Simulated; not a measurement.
# Rh3Pa, PBE0: a self-consistent calculation at fixed positions

Program: an electronic-structure code (development build), plane waves with its own PAW datasets. The cell is strained, with displaced atoms. It was generated, and needn't be a real material.

## Input

Lengths are in Å, energies in eV and positions fractional. Keys for the starting density, mixing and convergence are left out.

```yaml
crystal:
  lattice:
    - [4.127703, 0.003551, 0.001884]
    - [0.003551, 4.133153, 0.002711]
    - [0.001884, 0.002711, 4.134839]
  atoms:
    - { symbol: Rh, position: [0.001718, 0.551235, 0.464253] }
    - { symbol: Rh, position: [0.518097, 0.01583, 0.531286] }
    - { symbol: Rh, position: [0.460241, 0.466179, 0.989924] }
    - { symbol: Pa, position: [0.03097, 0.013804, 0.987072] }
kpoints:
  mp_grid: { grid: [3, 3, 3], shift: [0, 0, 0] }
magnetization:
  spin_polarized: false
scf:
  occupations: { method: fermi_dirac }
hamiltonian:
  pseudopotentials: { kind: paw }
  xc: pbe0
basis:
  ecutwfc: 420
```

## Result

The hybrid ran on the mesh above. Its free energy and density were then corrected to a 4×4×4 mesh, by adding the change that a PBE run showed between the two meshes.

- Free energy: -32861.0180 eV per cell, -8215.2545 eV per atom (its zero depends on the PAW datasets)
- Valence electrons: 64
- k-points at the start of the run: 14
- Spin: not polarised

Electrons near each atom are the smooth valence density's integral over a sphere (radii in Å: Rh 1.40, Pa 1.40). The spheres may overlap, only waves up to 11 Å⁻¹ are summed, and the values aren't ionic charges.

| Atom | Electrons |
|---|---|
| Rh 1 | 16.35 |
| Rh 2 | 16.37 |
| Rh 3 | 16.43 |
| Pa 4 | 9.78 |

Long-wave Fourier components of the smooth valence density, as its integral over the cell times exp(-iG·r), in electrons:

| h k l | d, Å | Re | Im |
|---|---|---|---|
| 0 0 1 | 4.135 | -5.44 | 1.08 |
| 0 1 0 | 4.133 | -5.09 | -0.55 |
| 1 0 0 | 4.128 | -5.61 | -3.36 |
| 0 1 1 | 2.925 | -5.34 | -0.85 |
| 1 1 0 | 2.923 | -6.64 | 9.16 |
| 1 0 1 | 2.923 | -5.93 | -9.25 |
| 0 1 -1 | 2.921 | -7.59 | -8.86 |
| 1 0 -1 | 2.920 | -5.88 | 0.15 |
| 1 -1 0 | 2.918 | -5.67 | -3.18 |
| 1 1 1 | 2.389 | 26.2 | -0.57 |
| 1 1 -1 | 2.385 | 25.9 | -2.26 |
| 1 -1 -1 | 2.385 | 27.9 | 1.56 |
| 1 -1 1 | 2.384 | 26.7 | 3.33 |
| 0 0 2 | 2.067 | 21.4 | 1.52 |

This state isn't known to be the ground state.
